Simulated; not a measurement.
# TaGe2Hg2, PBE0: a self-consistent calculation at fixed positions

Program: an electronic-structure code (development build), plane waves with its own PAW datasets. The cell is a known structure type with other elements put in, at an estimated volume. It was generated, and needn't be a real material.

## Input

Lengths are in Å, energies in eV and positions fractional. Keys for the starting density, mixing and convergence are left out.

```yaml
crystal:
  lattice:
    - [0.0, 4.459754, 0.0]
    - [4.459754, 0.0, 0.0]
    - [2.229877, 2.229877, -5.687164]
  atoms:
    - { symbol: Ta, position: [0.0, 0.0, 0.0] }
    - { symbol: Ge, position: [0.391, 0.391, 0.218] }
    - { symbol: Ge, position: [0.609, 0.609, 0.782] }
    - { symbol: Hg, position: [0.75, 0.25, 0.5] }
    - { symbol: Hg, position: [0.25, 0.75, 0.5] }
kpoints:
  mp_grid: { grid: [3, 3, 2], shift: [0, 0, 0] }
magnetization:
  spin_polarized: false
scf:
  occupations: { method: methfessel_paxton, width: 0.0147 }
hamiltonian:
  pseudopotentials: { kind: paw }
  xc: pbe0
basis:
  ecutwfc: 420
```

## Result

The hybrid ran on the mesh above. Its free energy and density were then corrected to a 4×4×3 mesh, by adding the change that a PBE run showed between the two meshes.

- Free energy: -46143.6665 eV per cell, -9228.7333 eV per atom (its zero depends on the PAW datasets)
- Valence electrons: 81
- k-points at the start of the run: 8
- Spin: not polarised

Electrons near each atom are the smooth valence density's integral over a sphere (radii in Å: Ta 1.40, Ge 1.40, Hg 1.40). The spheres may overlap, only waves up to 11 Å⁻¹ are summed, and the values aren't ionic charges.

| Atom | Electrons |
|---|---|
| Ta 1 | 10.54 |
| Ge 2 | 12.87 |
| Ge 3 | 12.87 |
| Hg 4 | 18.65 |
| Hg 5 | 18.65 |

Long-wave Fourier components of the smooth valence density, as its integral over the cell times exp(-iG·r), in electrons:

| h k l | d, Å | Re | Im |
|---|---|---|---|
| 0 0 1 | 5.687 | -19.3 | 0.00 |
| 0 1 0 | 4.152 | -8.77 | 0.00 |
| 0 1 1 | 4.152 | -8.76 | 0.00 |
| 1 0 0 | 4.152 | -8.77 | 0.00 |
| 1 0 1 | 4.152 | -8.76 | 0.00 |
| 1 1 1 | 3.154 | 0.53 | 0.00 |
| 1 -1 0 | 3.154 | 0.47 | 0.00 |
| 0 1 2 | 2.889 | 14.8 | 0.00 |
| 0 1 -1 | 2.889 | 14.8 | 0.00 |
| 1 0 2 | 2.889 | 14.8 | 0.00 |
| 1 0 -1 | 2.889 | 14.8 | 0.00 |
| 0 0 2 | 2.844 | 12.6 | 0.00 |
| 1 1 0 | 2.758 | 32.5 | 0.00 |
| 1 1 2 | 2.758 | 32.6 | 0.00 |

This state isn't known to be the ground state.
